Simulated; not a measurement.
# CaAu2Ge2, a composed functional: a self-consistent calculation at fixed positions

Program: an electronic-structure code (development build), plane waves with its own PAW datasets. The cell matches entry 7209401 of the Crystallography Open Database, at 1.003 times its volume per atom.

## Input

Lengths are in Å, energies in eV and positions fractional. Keys for the starting density, mixing and convergence are left out.

```yaml
crystal:
  lattice:
    - [0.0, 4.43445, 0.0]
    - [4.43445, 0.0, 0.0]
    - [2.217225, 2.217225, -5.120138]
  atoms:
    - { symbol: Ca, position: [0.0, 0.0, 0.0] }
    - { symbol: Au, position: [0.75, 0.25, 0.5] }
    - { symbol: Au, position: [0.25, 0.75, 0.5] }
    - { symbol: Ge, position: [0.379, 0.379, 0.242] }
    - { symbol: Ge, position: [0.621, 0.621, 0.758] }
kpoints:
  mp_grid: { grid: [5, 5, 4], shift: [0.0, 0.0, 0.5] }
magnetization:
  spin_polarized: false
scf:
  occupations: { method: methfessel_paxton, width: 0.0325 }
  lower_state_search: "off"
hamiltonian:
  pseudopotentials: { kind: paw }
  xc:
    exchange: { pbe: { weight: 1.0, kappa: 0.941, mu: 0.1512 } }
    correlation: pbe
basis:
  ecutwfc: 420
```

## Result

- Free energy: -36406.3523 eV per cell, -7281.2705 eV per atom (its zero depends on the PAW datasets)
- Energy extrapolated to zero smearing: -36406.3523 eV per cell
- Valence electrons: 76
- k-points at the start of the run: 30
- Spin: not polarised

Electrons near each atom are the smooth valence density's integral over a sphere (radii in Å: Ca 1.40, Au 1.40, Ge 1.40). The spheres may overlap, only waves up to 11 Å⁻¹ are summed, and the values aren't ionic charges.

| Atom | Electrons |
|---|---|
| Ca 1 | 8.35 |
| Au 2 | 17.98 |
| Au 3 | 17.98 |
| Ge 4 | 13.11 |
| Ge 5 | 13.11 |

Long-wave Fourier components of the smooth valence density, as its integral over the cell times exp(-iG·r), in electrons:

| h k l | d, Å | Re | Im |
|---|---|---|---|
| 0 0 1 | 5.120 | -22.8 | 0.00 |
| 0 1 0 | 4.069 | -9.29 | 0.00 |
| 0 1 1 | 4.069 | -9.29 | 0.00 |
| 1 0 0 | 4.069 | -9.29 | 0.00 |
| 1 0 1 | 4.069 | -9.29 | 0.00 |
| 1 1 1 | 3.136 | 1.20 | 0.00 |
| 1 -1 0 | 3.136 | 1.22 | 0.00 |
| 0 1 2 | 2.705 | 16.8 | 0.00 |
| 0 1 -1 | 2.705 | 16.8 | 0.00 |
| 1 0 2 | 2.705 | 16.8 | 0.00 |
| 1 0 -1 | 2.705 | 16.8 | 0.00 |
| 1 1 0 | 2.674 | 26.8 | 0.00 |
| 1 1 2 | 2.674 | 26.8 | 0.00 |
| 1 -1 1 | 2.674 | 26.8 | 0.00 |

This state isn't known to be the ground state.
